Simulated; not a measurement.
# Pb2Pd4Dy4, PBE: a self-consistent calculation at fixed positions

Program: an electronic-structure code (development build), plane waves with its own PAW datasets. The cell is a known structure type with other elements put in, then strained and with its atoms displaced. It was generated, and needn't be a real material.

## Input

Lengths are in Å, energies in eV and positions fractional. Keys for the starting density, mixing and convergence are left out.

```yaml
crystal:
  lattice:
    - [7.883021, 0.00368, 0.036366]
    - [0.00368, 7.614397, 0.037695]
    - [0.017385, 0.018021, 3.710894]
  atoms:
    - { symbol: Pb, position: [0.006852, 0.005427, 0.016482] }
    - { symbol: Pb, position: [0.494409, 0.502489, 0.009375] }
    - { symbol: Pd, position: [0.378897, 0.890618, 0.992381] }
    - { symbol: Pd, position: [0.115404, 0.381203, 0.00189] }
    - { symbol: Pd, position: [0.615724, 0.124793, 0.020899] }
    - { symbol: Pd, position: [0.887172, 0.622698, 0.987844] }
    - { symbol: Dy, position: [0.16822, 0.676041, 0.528769] }
    - { symbol: Dy, position: [0.333766, 0.182724, 0.491458] }
    - { symbol: Dy, position: [0.832145, 0.321229, 0.492008] }
    - { symbol: Dy, position: [0.664938, 0.834239, 0.486326] }
kpoints:
  mp_grid: { grid: [3, 3, 5], shift: [0.0, 0.5, 0.0] }
magnetization:
  spin_polarized: false
scf:
  occupations: { method: fermi_dirac }
  lower_state_search: "off"
hamiltonian:
  pseudopotentials: { kind: paw }
  xc: pbe
basis:
  ecutwfc: 420
```

## Result

- Free energy: -94118.7692 eV per cell, -9411.8769 eV per atom (its zero depends on the PAW datasets)
- Energy extrapolated to zero smearing: -94117.2143 eV per cell
- Valence electrons: 180
- k-points at the start of the run: 23
- Spin: not polarised

Electrons near each atom are the smooth valence density's integral over a sphere (radii in Å: Pb 1.40, Pd 1.40, Dy 1.40). The spheres may overlap, only waves up to 11 Å⁻¹ are summed, and the values aren't ionic charges.

| Atom | Electrons |
|---|---|
| Pb 1 | 12.08 |
| Pb 2 | 12.07 |
| Pd 3 | 17.40 |
| Pd 4 | 17.42 |
| Pd 5 | 17.42 |
| Pd 6 | 17.38 |
| Dy 7 | 17.97 |
| Dy 8 | 17.98 |
| Dy 9 | 17.96 |
| Dy 10 | 17.94 |

Long-wave Fourier components of the smooth valence density, as its integral over the cell times exp(-iG·r), in electrons:

| h k l | d, Å | Re | Im |
|---|---|---|---|
| 1 0 0 | 7.883 | 0.12 | -1.71 |
| 0 1 0 | 7.614 | 1.12 | -2.17 |
| 1 1 0 | 5.479 | -26.3 | 1.89 |
| 1 -1 0 | 5.474 | -27.4 | -0.22 |
| 2 0 0 | 3.941 | -4.86 | -0.20 |
| 0 2 0 | 3.807 | -12.2 | 0.27 |
| 0 0 1 | 3.711 | 14.4 | -1.88 |
| 2 1 0 | 3.502 | 7.20 | -1.22 |
| 2 -1 0 | 3.499 | -9.03 | -1.25 |
| 1 2 0 | 3.429 | -5.41 | -2.07 |
| 1 -2 0 | 3.427 | 3.20 | 0.07 |
| 1 0 1 | 3.369 | 4.81 | 1.62 |
| 0 1 1 | 3.349 | -5.10 | -3.17 |
| 1 0 -1 | 3.345 | -2.91 | -4.16 |

This state isn't known to be the ground state.
